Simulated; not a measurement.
# Cu2S2, PBE: a self-consistent calculation at fixed positions

Program: an electronic-structure code (development build), plane waves with its own PAW datasets. The cell is a known structure type with other elements put in, at an estimated volume. It was generated, and needn't be a real material.

## Input

Lengths are in Å, energies in eV and positions fractional. Keys for the starting density, mixing and convergence are left out.

```yaml
crystal:
  lattice:
    - [4.97776388, 2.48888194, 2.48888194]
    - [2.48888194, 4.97776388, 2.48888194]
    - [2.48888194, 2.48888194, 4.97776388]
  atoms:
    - { symbol: Cu, position: [0.0, 0.0, 0.0], spin: 1.0 }
    - { symbol: Cu, position: [0.5, 0.5, 0.5], spin: 1.0 }
    - { symbol: S, position: [0.25, 0.25, 0.25] }
    - { symbol: S, position: [0.75, 0.75, 0.75] }
kpoints:
  mp_grid: { grid: [6, 6, 6], shift: [0.5, 0.5, 0.5] }
magnetization:
  spin_polarized: true
scf:
  occupations: { method: fermi_dirac, width: 0.0963 }
hamiltonian:
  pseudopotentials: { kind: paw }
  xc: pbe
basis:
  ecutwfc: 420
```

## Result

- Free energy: -15054.7535 eV per cell, -3763.6884 eV per atom (its zero depends on the PAW datasets)
- Energy extrapolated to zero smearing: -15054.7143 eV per cell
- Valence electrons: 50
- k-points at the start of the run: 28
- Spin: collinear, with every site's spin moment under 0.01 μB

Electrons near each atom are the smooth valence density's integral over a sphere (radii in Å: Cu 1.40, S 1.32). The spheres may overlap, only waves up to 11 Å⁻¹ are summed, and the values aren't ionic charges.

| Atom | Electrons |
|---|---|
| Cu 1 | 18.46 |
| Cu 2 | 18.46 |
| S 3 | 5.30 |
| S 4 | 5.30 |

Long-wave Fourier components of the smooth valence density, as its integral over the cell times exp(-iG·r), in electrons:

| h k l | d, Å | Re | Im |
|---|---|---|---|
| 0 1 1 | 2.874 | 23.6 | 0.00 |
| 1 0 1 | 2.874 | 23.6 | 0.00 |
| 1 1 0 | 2.874 | 23.6 | 0.00 |
| 2 2 2 | 2.874 | 23.6 | 0.00 |
| 1 2 1 | 2.489 | 29.8 | 0.00 |
| 2 1 1 | 2.489 | 29.8 | 0.00 |
| 1 1 2 | 2.489 | 29.8 | 0.00 |
| 1 -1 0 | 1.760 | 21.1 | 0.00 |
| 0 1 -1 | 1.760 | 21.1 | 0.00 |
| 1 0 -1 | 1.760 | 21.1 | 0.00 |
| 2 3 3 | 1.760 | 21.1 | 0.00 |
| 3 2 3 | 1.760 | 21.1 | 0.00 |
| 3 3 2 | 1.760 | 21.1 | 0.00 |
| 0 2 0 | 1.501 | 17.3 | 0.00 |

This state isn't known to be the ground state.
